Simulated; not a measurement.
# Cu4Si2Mg2S8, PBE: a self-consistent calculation at fixed positions

Program: an electronic-structure code (development build), plane waves with its own PAW datasets. The cell is strained, with displaced atoms. It was generated, and needn't be a real material.

## Input

Lengths are in Å, energies in eV and positions fractional. Keys for the starting density, mixing and convergence are left out.

```yaml
crystal:
  lattice:
    - [7.585524, -0.149874, -0.070621]
    - [-0.127778, 6.461568, -0.066485]
    - [-0.057698, -0.063711, 6.114313]
  atoms:
    - { symbol: Cu, position: [0.24689, 0.175415, 0.464521] }
    - { symbol: Cu, position: [0.260039, 0.836073, 0.994461] }
    - { symbol: Cu, position: [0.734235, 0.186794, 0.51957] }
    - { symbol: Cu, position: [0.74993, 0.822774, 0.000919] }
    - { symbol: Si, position: [0.995766, 0.35515, 0.018232] }
    - { symbol: Si, position: [0.511663, 0.675608, 0.484192] }
    - { symbol: Mg, position: [0.021725, 0.654066, 0.519971] }
    - { symbol: Mg, position: [0.512256, 0.326563, 0.987715] }
    - { symbol: S, position: [0.22892, 0.160285, 0.109301] }
    - { symbol: S, position: [0.264837, 0.854686, 0.613104] }
    - { symbol: S, position: [0.767316, 0.176734, 0.13707] }
    - { symbol: S, position: [0.723076, 0.832359, 0.64309] }
    - { symbol: S, position: [0.000394, 0.298915, 0.681411] }
    - { symbol: S, position: [0.508923, 0.705541, 0.155772] }
    - { symbol: S, position: [0.006942, 0.63212, 0.098101] }
    - { symbol: S, position: [0.49988, 0.360014, 0.595863] }
kpoints:
  mp_grid: { grid: [3, 3, 3], shift: [0.0, 0.0, 0.0] }
magnetization:
  spin_polarized: false
scf:
  occupations: { method: fermi_dirac }
  lower_state_search: "off"
hamiltonian:
  pseudopotentials: { kind: paw }
  xc: pbe
basis:
  ecutwfc: 420
```

## Result

- Free energy: -38845.7648 eV per cell, -2427.8603 eV per atom (its zero depends on the PAW datasets)
- Energy extrapolated to zero smearing: -38845.7647 eV per cell
- Valence electrons: 152
- k-points at the start of the run: 14
- Spin: not polarised

Electrons near each atom are the smooth valence density's integral over a sphere (radii in Å: Cu 1.40, Si 1.40, Mg 1.40, S 1.32). The spheres may overlap, only waves up to 11 Å⁻¹ are summed, and the values aren't ionic charges.

| Atom | Electrons |
|---|---|
| Cu 1 | 18.78 |
| Cu 2 | 18.74 |
| Cu 3 | 18.73 |
| Cu 4 | 18.80 |
| Si 5 | 4.47 |
| Si 6 | 4.07 |
| Mg 7 | 9.04 |
| Mg 8 | 9.08 |
| S 9 | 5.58 |
| S 10 | 5.49 |
| S 11 | 5.52 |
| S 12 | 5.59 |
| S 13 | 5.58 |
| S 14 | 5.68 |
| S 15 | 5.77 |
| S 16 | 5.61 |

Long-wave Fourier components of the smooth valence density, as its integral over the cell times exp(-iG·r), in electrons:

| h k l | d, Å | Re | Im |
|---|---|---|---|
| 1 0 0 | 7.580 | -2.74 | -0.30 |
| 0 1 0 | 6.457 | 20.5 | -1.95 |
| 0 0 1 | 6.112 | 1.44 | 0.55 |
| 1 -1 0 | 5.015 | -3.66 | -9.86 |
| 1 1 0 | 4.821 | -1.67 | 3.91 |
| 1 0 -1 | 4.804 | -2.29 | 0.46 |
| 1 0 1 | 4.714 | -12.1 | 2.67 |
| 0 1 -1 | 4.487 | 3.75 | 41.5 |
| 0 1 1 | 4.393 | 0.51 | 39.6 |
| 1 -1 1 | 3.884 | 5.31 | -3.70 |
| 1 -1 -1 | 3.870 | 6.31 | 5.93 |
| 1 1 -1 | 3.838 | 5.32 | -7.36 |
| 2 0 0 | 3.790 | -44.6 | -6.68 |
| 1 1 1 | 3.735 | -1.66 | 1.69 |

This state isn't known to be the ground state.
